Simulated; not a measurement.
# K2Sn2As2, a composed functional: a self-consistent calculation at fixed positions

Program: an electronic-structure code (development build), plane waves with its own PAW datasets. The cell is a known structure type with other elements put in, at an estimated volume, with no exact symmetry. It was generated, and needn't be a real material.

## Input

Lengths are in Å, energies in eV and positions fractional. Keys for the starting density, mixing and convergence are left out.

```yaml
crystal:
  lattice:
    - [4.16253407, 0.01297033, -0.02550409]
    - [-2.07003445, 3.63669718, -0.00592155]
    - [-0.07968426, -0.06736729, 13.07632565]
  atoms:
    - { symbol: K, position: [0.338191, 0.655328, 0.022152] }
    - { symbol: K, position: [0.64369, 0.290602, 0.511483] }
    - { symbol: Sn, position: [0.015486, 0.036959, 0.290265] }
    - { symbol: Sn, position: [0.955161, 0.97907, 0.777221] }
    - { symbol: As, position: [0.338495, 0.62237, 0.661202] }
    - { symbol: As, position: [0.706252, 0.355768, 0.184931] }
kpoints:
  mp_grid: { grid: [5, 5, 2], shift: [0.5, 0.5, 0.5] }
magnetization:
  spin_polarized: false
scf:
  occupations: { method: fermi_dirac }
  lower_state_search: "off"
hamiltonian:
  pseudopotentials: { kind: paw }
  xc: { exchange: { b88: 0.34, rpbe: 0.66 }, correlation: lyp }
basis:
  ecutwfc: 420
```

## Result

- Free energy: -24882.2819 eV per cell, -4147.0470 eV per atom (its zero depends on the PAW datasets)
- Energy extrapolated to zero smearing: -24882.2813 eV per cell
- Valence electrons: 76
- k-points at the start of the run: 25
- Spin: not polarised

Electrons near each atom are the smooth valence density's integral over a sphere (radii in Å: K 1.40, Sn 1.40, As 1.40). The spheres may overlap, only waves up to 11 Å⁻¹ are summed, and the values aren't ionic charges.

| Atom | Electrons |
|---|---|
| K 1 | 7.85 |
| K 2 | 7.88 |
| Sn 3 | 12.21 |
| Sn 4 | 12.15 |
| As 5 | 14.04 |
| As 6 | 14.08 |

Long-wave Fourier components of the smooth valence density, as the integral over the cell of the density times exp(-iG·r), in electrons:

| h k l | d, Å | Re | Im |
|---|---|---|---|
| 0 0 1 | 13.075 | -3.10 | -1.34 |
| 0 0 2 | 6.537 | -22.7 | -15.5 |
| 0 0 3 | 4.358 | 2.26 | 2.60 |
| 0 1 0 | 3.643 | -1.30 | -2.82 |
| 1 0 0 | 3.624 | 2.75 | 2.56 |
| 1 -1 0 | 3.605 | 3.70 | 5.18 |
| 0 1 -1 | 3.519 | 15.9 | 3.22 |
| 1 0 -1 | 3.506 | -11.8 | 2.89 |
| 0 1 1 | 3.500 | -17.8 | 3.54 |
| 1 -1 -1 | 3.480 | 15.5 | -3.94 |
| 1 0 1 | 3.478 | 15.1 | -1.51 |
| 1 -1 1 | 3.470 | -17.5 | 4.51 |
| 0 0 4 | 3.269 | 13.6 | 1.64 |
| 0 1 -2 | 3.196 | -13.3 | -17.4 |

This state isn't known to be the ground state.
